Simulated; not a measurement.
# LiN6B3Eu4, a composed functional: a self-consistent calculation at fixed positions

Program: an electronic-structure code (development build), plane waves with its own PAW datasets. The cell matches entry 8103448 of the Crystallography Open Database, at 0.990 times its volume per atom.

## Input

Lengths are in Å, energies in eV and positions fractional. Keys for the starting density, mixing and convergence are left out.

```yaml
crystal:
  lattice:
    - [-3.700004, 3.700004, 3.700004]
    - [3.700004, -3.700004, 3.700004]
    - [3.700004, 3.700004, -3.700004]
  atoms:
    - { symbol: Li, position: [0.0, 0.0, 0.0] }
    - { symbol: "N", position: [0.0, 0.316, 0.316] }
    - { symbol: "N", position: [0.316, 0.0, 0.316] }
    - { symbol: "N", position: [0.0, 0.684, 0.684] }
    - { symbol: "N", position: [0.684, 0.0, 0.684] }
    - { symbol: "N", position: [0.316, 0.316, 0.0] }
    - { symbol: "N", position: [0.684, 0.684, 0.0] }
    - { symbol: B, position: [0.0, 0.5, 0.5] }
    - { symbol: B, position: [0.5, 0.0, 0.5] }
    - { symbol: B, position: [0.5, 0.5, 0.0] }
    - { symbol: Eu, position: [0.5, 0.5, 0.5] }
    - { symbol: Eu, position: [0.5, 0.0, 0.0] }
    - { symbol: Eu, position: [0.0, 0.0, 0.5] }
    - { symbol: Eu, position: [0.0, 0.5, 0.0] }
kpoints:
  mp_grid: { grid: [4, 4, 4], shift: [0.0, 0.0, 0.0] }
magnetization:
  spin_polarized: false
scf:
  occupations: { method: tetrahedron }
  lower_state_search: "off"
hamiltonian:
  pseudopotentials: { kind: paw }
  xc: { exchange: { rpw86: 0.38, b88: 0.62 }, correlation: pbesol }
basis:
  ecutwfc: 420
```

## Result

- Free energy: -38273.1829 eV per cell, -2733.7988 eV per atom (its zero depends on the PAW datasets)
- Valence electrons: 110
- k-points at the start of the run: 8
- Spin: not polarised

Electrons near each atom are the smooth valence density's integral over a sphere (radii in Å: Li 1.40, N 1.02, B 1.15, Eu 1.40). The spheres may overlap, only waves up to 11 Å⁻¹ are summed, and the values aren't ionic charges.

| Atom | Electrons |
|---|---|
| Li 1 | 2.82 |
| N 2 | 5.07 |
| N 3 | 5.07 |
| N 4 | 5.07 |
| N 5 | 5.07 |
| N 6 | 5.07 |
| N 7 | 5.07 |
| B 8 | 4.28 |
| B 9 | 4.28 |
| B 10 | 4.28 |
| Eu 11 | 14.77 |
| Eu 12 | 14.77 |
| Eu 13 | 14.77 |
| Eu 14 | 14.77 |

Long-wave Fourier components of the smooth valence density, as its integral over the cell times exp(-iG·r), in electrons:

| h k l | d, Å | Re | Im |
|---|---|---|---|
| 0 0 1 | 5.233 | 2.02 | 0.00 |
| 0 1 0 | 5.233 | 2.02 | 0.00 |
| 0 1 -1 | 5.233 | 2.02 | 0.00 |
| 1 0 0 | 5.233 | 2.02 | 0.00 |
| 1 0 -1 | 5.233 | 2.02 | 0.00 |
| 1 -1 0 | 5.233 | 2.02 | 0.00 |
| 1 -1 -1 | 3.700 | -27.8 | 0.00 |
| 1 1 -1 | 3.700 | -27.8 | 0.00 |
| 1 -1 1 | 3.700 | -27.8 | 0.00 |
| 0 1 1 | 3.021 | -10.0 | 0.00 |
| 0 1 -2 | 3.021 | -10.0 | 0.00 |
| 0 2 -1 | 3.021 | -10.0 | 0.00 |
| 1 0 1 | 3.021 | -10.0 | 0.00 |
| 1 0 -2 | 3.021 | -10.0 | 0.00 |

A later search on this cell and these settings reached a state 17 meV per atom lower, so the state above isn't the ground state.
